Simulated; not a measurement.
# Fe2I4, r2SCAN: a self-consistent calculation at fixed positions

Program: an electronic-structure code (development build), plane waves with its own PAW datasets. The cell is a crystal's, with a point defect. It was generated, and needn't be a real material.

## Input

Lengths are in Å, energies in eV and positions fractional. Keys for the starting density, mixing and convergence are left out.

```yaml
crystal:
  lattice:
    - [6.243741, 3.612628, 0.012852]
    - [-2.07779, 3.606641, -0.000401]
    - [2.094048, 3.615253, 6.996002]
  atoms:
    - { symbol: Fe, position: [0.975871, 0.007295, 0.012824] }
    - { symbol: I, position: [0.517345, 0.499232, 0.981455] }
    - { symbol: I, position: [0.048715, 0.419627, 0.238131] }
    - { symbol: I, position: [0.568627, 0.851656, 0.264939] }
    - { symbol: Fe, position: [0.493968, 0.111424, 0.758724] }
    - { symbol: I, position: [0.975633, 0.628983, 0.740595] }
kpoints:
  mp_grid: { grid: [3, 5, 3], shift: [0.0, 0.0, 0.5] }
magnetization:
  spin_polarized: false
scf:
  occupations: { method: fermi_dirac }
  lower_state_search: "off"
hamiltonian:
  pseudopotentials: { kind: paw }
  xc: r2scan
basis:
  ecutwfc: 500
```

## Result

- Free energy: -39076.3010 eV per cell, -6512.7168 eV per atom (its zero depends on the PAW datasets)
- Energy extrapolated to zero smearing: -39076.1967 eV per cell
- Valence electrons: 100
- k-points at the start of the run: 23
- Spin: not polarised

Electrons near each atom are the smooth valence density's integral over a sphere (radii in Å: Fe 1.40, I 1.40). The spheres may overlap, only waves up to 11 Å⁻¹ are summed, and the values aren't ionic charges.

| Atom | Electrons |
|---|---|
| Fe 1 | 15.02 |
| I 2 | 15.03 |
| I 3 | 15.03 |
| I 4 | 15.11 |
| Fe 5 | 14.95 |
| I 6 | 15.02 |

Long-wave Fourier components of the smooth valence density, as its integral over the cell times exp(-iG·r), in electrons:

| h k l | d, Å | Re | Im |
|---|---|---|---|
| 0 0 1 | 6.990 | 29.5 | 0.14 |
| 1 0 1 | 6.420 | 0.49 | -0.68 |
| 1 0 0 | 6.401 | 0.47 | 7.27 |
| 0 1 0 | 3.990 | -1.29 | 3.96 |
| 0 1 1 | 3.989 | 3.65 | -0.69 |
| 1 0 2 | 3.921 | -0.13 | -11.3 |
| 1 0 -1 | 3.908 | 0.93 | 6.03 |
| 1 1 1 | 3.608 | 1.54 | 3.37 |
| 2 0 1 | 3.607 | 3.81 | 8.19 |
| 1 -1 0 | 3.602 | -2.55 | 3.02 |
| 0 0 2 | 3.495 | -22.8 | 1.42 |
| 2 0 2 | 3.210 | -14.1 | 12.1 |
| 1 1 2 | 3.208 | 59.9 | -6.12 |
| 1 -1 1 | 3.205 | 56.5 | -4.24 |

This state isn't known to be the ground state.
